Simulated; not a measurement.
# Sb2NdRh2, PBEsol: a self-consistent calculation at fixed positions

Program: an electronic-structure code (development build), plane waves with its own PAW datasets. The cell is a known structure type with other elements put in, then strained and with its atoms displaced. It was generated, and needn't be a real material.

## Input

Lengths are in Å, energies in eV and positions fractional. Keys for the starting density, mixing and convergence are left out.

```yaml
crystal:
  lattice:
    - [0.010533, 4.312, -0.004091]
    - [4.313217, 0.010533, 0.044817]
    - [2.108452, 2.166143, -5.265915]
  atoms:
    - { symbol: Sb, position: [0.332685, 0.366345, 0.266532] }
    - { symbol: Sb, position: [0.630308, 0.639602, 0.726097] }
    - { symbol: Nd, position: [0.025638, 0.962904, 0.009468] }
    - { symbol: Rh, position: [0.246814, 0.708342, 0.516233] }
    - { symbol: Rh, position: [0.735994, 0.215501, 0.502632] }
kpoints:
  mp_grid: { grid: [5, 5, 4], shift: [0.0, 0.5, 0.5] }
magnetization:
  spin_polarized: false
scf:
  occupations: { method: fermi_dirac, width: 0.1297 }
  lower_state_search: "off"
hamiltonian:
  pseudopotentials: { kind: paw }
  xc: pbesol
basis:
  ecutwfc: 420
```

## Result

- Free energy: -32730.5378 eV per cell, -6546.1076 eV per atom (its zero depends on the PAW datasets)
- Energy extrapolated to zero smearing: -32730.0335 eV per cell
- Valence electrons: 78
- k-points at the start of the run: 50
- Spin: not polarised

Electrons near each atom are the smooth valence density's integral over a sphere (radii in Å: Sb 1.40, Nd 1.40, Rh 1.40). The spheres may overlap, only waves up to 11 Å⁻¹ are summed, and the values aren't ionic charges.

| Atom | Electrons |
|---|---|
| Sb 1 | 13.60 |
| Sb 2 | 13.71 |
| Nd 3 | 11.54 |
| Rh 4 | 16.71 |
| Rh 5 | 16.72 |

Long-wave Fourier components of the smooth valence density, as its integral over the cell times exp(-iG·r), in electrons:

| h k l | d, Å | Re | Im |
|---|---|---|---|
| 0 0 1 | 5.285 | -21.5 | 1.02 |
| 0 1 0 | 4.022 | -6.18 | 2.18 |
| 1 0 1 | 3.995 | -4.93 | -4.14 |
| 1 0 0 | 3.990 | -4.97 | -2.99 |
| 0 1 1 | 3.965 | -6.32 | 1.37 |
| 1 1 1 | 3.057 | 3.20 | -2.86 |
| 1 -1 0 | 3.042 | 2.41 | 3.91 |
| 0 1 -1 | 2.756 | 20.5 | 1.50 |
| 1 0 2 | 2.731 | 15.7 | 0.61 |
| 1 0 -1 | 2.726 | 19.7 | 0.70 |
| 0 1 2 | 2.702 | 20.1 | 1.17 |
| 1 1 0 | 2.661 | 20.4 | 5.63 |
| 1 -1 1 | 2.655 | 22.6 | -7.21 |
| 0 0 2 | 2.643 | 8.81 | -3.63 |

This state isn't known to be the ground state.
